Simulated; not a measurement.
# Cu3Y, PBE: a self-consistent calculation at fixed positions

Program: an electronic-structure code (development build), plane waves with its own PAW datasets. The cell is a known structure type with other elements put in, then strained and with its atoms displaced. It was generated, and needn't be a real material.

## Input

Lengths are in Å, energies in eV and positions fractional. Keys for the starting density, mixing and convergence are left out.

```yaml
crystal:
  lattice:
    - [3.823254, -0.024005, -0.097907]
    - [-0.024005, 3.918459, -0.009413]
    - [-0.097907, -0.009413, 3.981671]
  atoms:
    - { symbol: Cu, position: [0.91739, 0.50796, 0.458563] }
    - { symbol: Cu, position: [0.455607, 0.011769, 0.494311] }
    - { symbol: Cu, position: [0.505789, 0.508647, 0.035673] }
    - { symbol: "Y", position: [0.982389, 0.003706, 0.981268] }
kpoints:
  mp_grid: { grid: [5, 5, 5], shift: [0.0, 0.5, 0.5] }
magnetization:
  spin_polarized: false
scf:
  occupations: { method: fermi_dirac }
  lower_state_search: "off"
hamiltonian:
  pseudopotentials: { kind: paw }
  xc: pbe
basis:
  ecutwfc: 420
```

## Result

- Free energy: -23723.3819 eV per cell, -5930.8455 eV per atom (its zero depends on the PAW datasets)
- Energy extrapolated to zero smearing: -23723.3331 eV per cell
- Valence electrons: 68
- k-points at the start of the run: 63
- Spin: not polarised

Electrons near each atom are the smooth valence density's integral over a sphere (radii in Å: Cu 1.40, Y 1.40). The spheres may overlap, only waves up to 11 Å⁻¹ are summed, and the values aren't ionic charges.

| Atom | Electrons |
|---|---|
| Cu 1 | 18.71 |
| Cu 2 | 18.64 |
| Cu 3 | 18.75 |
| Y 4 | 9.16 |

Long-wave Fourier components of the smooth valence density, as its integral over the cell times exp(-iG·r), in electrons:

| h k l | d, Å | Re | Im |
|---|---|---|---|
| 0 0 1 | 3.978 | -9.15 | -7.54 |
| 0 1 0 | 3.918 | -9.27 | 0.33 |
| 1 0 0 | 3.820 | -10.8 | 4.86 |
| 1 0 -1 | 2.827 | -8.96 | -2.82 |
| 0 1 -1 | 2.799 | -9.67 | -5.83 |
| 0 1 1 | 2.784 | -9.00 | 7.78 |
| 1 -1 0 | 2.752 | -6.19 | -11.5 |
| 1 1 0 | 2.718 | -7.47 | -9.95 |
| 1 0 1 | 2.688 | -5.50 | -0.81 |
| 1 -1 -1 | 2.299 | 39.6 | 10.7 |
| 1 1 -1 | 2.286 | 40.5 | 6.18 |
| 1 -1 1 | 2.230 | 35.0 | 12.1 |
| 1 1 1 | 2.204 | 35.8 | 7.94 |
| 0 0 2 | 1.989 | 33.9 | 2.20 |

This state isn't known to be the ground state.
